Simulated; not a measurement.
# Ta4S8, r2SCAN: a self-consistent calculation at fixed positions

Program: an electronic-structure code (development build), plane waves with its own PAW datasets. The cell is a known structure type with other elements put in, then strained and with its atoms displaced. It was generated, and needn't be a real material.

## Input

Lengths are in Å, energies in eV and positions fractional. Keys for the starting density, mixing and convergence are left out.

```yaml
crystal:
  lattice:
    - [3.27136, 0.042846, -0.024899]
    - [-1.598574, 2.782449, -0.013235]
    - [-0.181204, -0.215832, 23.842276]
  atoms:
    - { symbol: Ta, position: [0.992871, 0.038412, 0.247585] }
    - { symbol: Ta, position: [0.000487, 0.023645, 0.758401] }
    - { symbol: Ta, position: [0.082804, 0.123352, 0.997307] }
    - { symbol: Ta, position: [0.053037, 0.069124, 0.50844] }
    - { symbol: S, position: [0.638398, 0.314779, 0.17619] }
    - { symbol: S, position: [0.298869, 0.677682, 0.681857] }
    - { symbol: S, position: [0.718653, 0.369568, 0.309364] }
    - { symbol: S, position: [0.32539, 0.680528, 0.820226] }
    - { symbol: S, position: [0.34134, 0.651318, 0.063521] }
    - { symbol: S, position: [0.701209, 0.342507, 0.568796] }
    - { symbol: S, position: [0.358324, 0.601572, 0.435688] }
    - { symbol: S, position: [0.601521, 0.32742, 0.938708] }
kpoints:
  mp_grid: { grid: [6, 6, 1], shift: [0.5, 0.5, 0.5] }
magnetization:
  spin_polarized: false
scf:
  occupations: { method: gaussian, width: 0.0452 }
  lower_state_search: "off"
hamiltonian:
  pseudopotentials: { kind: paw }
  xc: r2scan
basis:
  ecutwfc: 500
```

## Result

- Free energy: -47034.2954 eV per cell, -3919.5246 eV per atom (its zero depends on the PAW datasets)
- Energy extrapolated to zero smearing: -47034.2902 eV per cell
- Valence electrons: 100
- k-points at the start of the run: 18
- Spin: not polarised

Electrons near each atom are the smooth valence density's integral over a sphere (radii in Å: Ta 1.40, S 1.32). The spheres may overlap, only waves up to 11 Å⁻¹ are summed, and the values aren't ionic charges.

| Atom | Electrons |
|---|---|
| Ta 1 | 11.46 |
| Ta 2 | 11.34 |
| Ta 3 | 11.92 |
| Ta 4 | 11.51 |
| S 5 | 5.43 |
| S 6 | 5.33 |
| S 7 | 5.67 |
| S 8 | 5.66 |
| S 9 | 5.62 |
| S 10 | 5.68 |
| S 11 | 5.40 |
| S 12 | 5.86 |

Long-wave Fourier components of the smooth valence density, as the integral over the cell of the density times exp(-iG·r), in electrons:

| h k l | d, Å | Re | Im |
|---|---|---|---|
| 0 0 1 | 23.837 | 1.57 | 0.89 |
| 0 0 2 | 11.919 | 0.65 | -0.90 |
| 0 0 3 | 7.946 | -1.93 | 3.04 |
| 0 0 4 | 5.959 | 38.4 | -3.11 |
| 0 0 5 | 4.768 | 3.44 | 2.09 |
| 0 0 6 | 3.973 | 1.16 | 2.15 |
| 0 0 7 | 3.405 | -0.40 | 4.22 |
| 0 0 8 | 2.980 | 4.73 | -4.41 |
| 1 0 0 | 2.857 | 14.2 | -5.31 |
| 1 0 -1 | 2.845 | -7.05 | -2.66 |
| 1 0 1 | 2.830 | 3.64 | -1.41 |
| 0 1 0 | 2.803 | 11.5 | -9.63 |
| 1 -1 0 | 2.793 | 15.5 | 4.55 |
| 1 0 -2 | 2.793 | -2.75 | -5.18 |

This state isn't known to be the ground state.
